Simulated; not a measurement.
# Pb2Ag2Br2O2, PBE: a self-consistent calculation at fixed positions

Program: an electronic-structure code (development build), plane waves with its own PAW datasets. The cell is strained, with displaced atoms. It was generated, and needn't be a real material.

## Input

Lengths are in Å, energies in eV and positions fractional. Keys for the starting density, mixing and convergence are left out.

```yaml
crystal:
  lattice:
    - [3.885273, -0.05417, -0.012521]
    - [-0.05417, 3.906174, 0.000544]
    - [-0.034818, 0.001514, 11.117688]
  atoms:
    - { symbol: Pb, position: [0.188791, 0.292321, 0.8802] }
    - { symbol: Pb, position: [0.794971, 0.782318, 0.11075] }
    - { symbol: Ag, position: [0.288325, 0.306461, 0.335925] }
    - { symbol: Ag, position: [0.79559, 0.733268, 0.668839] }
    - { symbol: Br, position: [0.296515, 0.272217, 0.576528] }
    - { symbol: Br, position: [0.727386, 0.73884, 0.401622] }
    - { symbol: O, position: [0.66911, 0.183716, 0.996662] }
    - { symbol: O, position: [0.267247, 0.780203, 0.997053] }
kpoints:
  mp_grid: { grid: [5, 5, 2], shift: [0.0, 0.0, 0.0] }
magnetization:
  spin_polarized: false
scf:
  occupations: { method: fermi_dirac }
  lower_state_search: "off"
hamiltonian:
  pseudopotentials: { kind: paw }
  xc: pbe
basis:
  ecutwfc: 420
```

## Result

- Free energy: -45692.7400 eV per cell, -5711.5925 eV per atom (its zero depends on the PAW datasets)
- Energy extrapolated to zero smearing: -45692.7350 eV per cell
- Valence electrons: 92
- k-points at the start of the run: 26
- Spin: not polarised

Electrons near each atom are the smooth valence density's integral over a sphere (radii in Å: Pb 1.40, Ag 1.40, Br 1.40, O 0.95). The spheres may overlap, only waves up to 11 Å⁻¹ are summed, and the values aren't ionic charges.

| Atom | Electrons |
|---|---|
| Pb 1 | 11.94 |
| Pb 2 | 12.08 |
| Ag 3 | 17.97 |
| Ag 4 | 17.83 |
| Br 5 | 6.11 |
| Br 6 | 6.17 |
| O 7 | 5.63 |
| O 8 | 5.61 |

Long-wave Fourier components of the smooth valence density, as its integral over the cell times exp(-iG·r), in electrons:

| h k l | d, Å | Re | Im |
|---|---|---|---|
| 0 0 1 | 11.117 | 2.02 | 0.29 |
| 0 0 2 | 5.559 | 2.27 | 1.75 |
| 0 1 0 | 3.905 | -5.15 | 1.38 |
| 1 0 0 | 3.884 | 1.94 | -0.31 |
| 0 0 3 | 3.706 | 29.2 | -1.43 |
| 0 1 1 | 3.684 | -1.62 | 1.17 |
| 0 1 -1 | 3.684 | 14.8 | 0.79 |
| 1 0 -1 | 3.674 | 11.2 | -6.37 |
| 1 0 1 | 3.659 | -6.04 | 7.48 |
| 0 1 2 | 3.196 | 37.3 | -6.82 |
| 0 1 -2 | 3.195 | -26.3 | 5.58 |
| 1 0 -2 | 3.193 | -34.8 | 3.93 |
| 1 0 2 | 3.174 | 28.0 | -5.89 |
| 1 -1 0 | 2.793 | 31.7 | -0.53 |

This state isn't known to be the ground state.
